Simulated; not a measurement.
# SnNi3N, PBE0: a self-consistent calculation at fixed positions

Program: an electronic-structure code (development build), plane waves with its own PAW datasets. The cell is a known structure type with other elements put in, at an estimated volume. It was generated, and needn't be a real material.

## Input

Lengths are in Å, energies in eV and positions fractional. Keys for the starting density, mixing and convergence are left out.

```yaml
crystal:
  lattice:
    - [3.867129, 0.0, 0.0]
    - [0.0, 3.867129, 0.0]
    - [0.0, 0.0, 3.867129]
  atoms:
    - { symbol: Sn, position: [0.0, 0.0, 0.0] }
    - { symbol: Ni, position: [0.0, 0.5, 0.5], spin: 2.0 }
    - { symbol: Ni, position: [0.5, 0.0, 0.5], spin: 2.0 }
    - { symbol: Ni, position: [0.5, 0.5, 0.0], spin: 2.0 }
    - { symbol: "N", position: [0.5, 0.5, 0.5] }
kpoints:
  mp_grid: { grid: [3, 3, 3], shift: [0, 0, 0] }
magnetization:
  spin_polarized: true
scf:
  occupations: { method: fermi_dirac }
hamiltonian:
  pseudopotentials: { kind: paw }
  xc: pbe0
basis:
  ecutwfc: 420
```

## Result

The hybrid ran on the mesh above. Its free energy and density were then corrected to a 5×5×5 mesh, by adding the change that a PBE run showed between the two meshes.

- Free energy: -23925.5036 eV per cell, -4785.1007 eV per atom (its zero depends on the PAW datasets)
- Valence electrons: 73
- k-points at the start of the run: 4
- Spin: collinear
- Total spin moment of the cell: about 0.1 μB

Electrons near each atom are the smooth valence density's integral over a sphere (radii in Å: Sn 1.40, Ni 1.38, N 1.02). The spheres may overlap, only waves up to 11 Å⁻¹ are summed, and the values aren't ionic charges. The spin moments are the program's own, from other spheres that don't overlap.

| Atom | Electrons | Spin moment, μB |
|---|---|---|
| Sn 1 | 12.40 | 0.01 |
| Ni 2 | 18.20 | 0.03 |
| Ni 3 | 18.20 | 0.03 |
| Ni 4 | 18.20 | 0.03 |
| N 5 | 5.05 | 0.00 |

Long-wave Fourier components of the smooth valence density, as its integral over the cell times exp(-iG·r), in electrons:

| h k l | d, Å | Re | Im |
|---|---|---|---|
| 0 0 1 | 3.867 | -9.21 | 0.00 |
| 0 1 0 | 3.867 | -9.21 | 0.00 |
| 1 0 0 | 3.867 | -9.21 | 0.00 |
| 0 1 1 | 2.735 | -2.54 | 0.00 |
| 0 1 -1 | 2.735 | -2.54 | 0.00 |
| 1 0 1 | 2.735 | -2.54 | 0.00 |
| 1 0 -1 | 2.735 | -2.54 | 0.00 |
| 1 1 0 | 2.735 | -2.54 | 0.00 |
| 1 -1 0 | 2.735 | -2.54 | 0.00 |
| 1 1 1 | 2.233 | 38.0 | 0.00 |
| 1 1 -1 | 2.233 | 38.0 | 0.00 |
| 1 -1 1 | 2.233 | 38.0 | 0.00 |
| 1 -1 -1 | 2.233 | 38.0 | 0.00 |
| 0 0 2 | 1.934 | 37.6 | 0.00 |

This state isn't known to be the ground state.
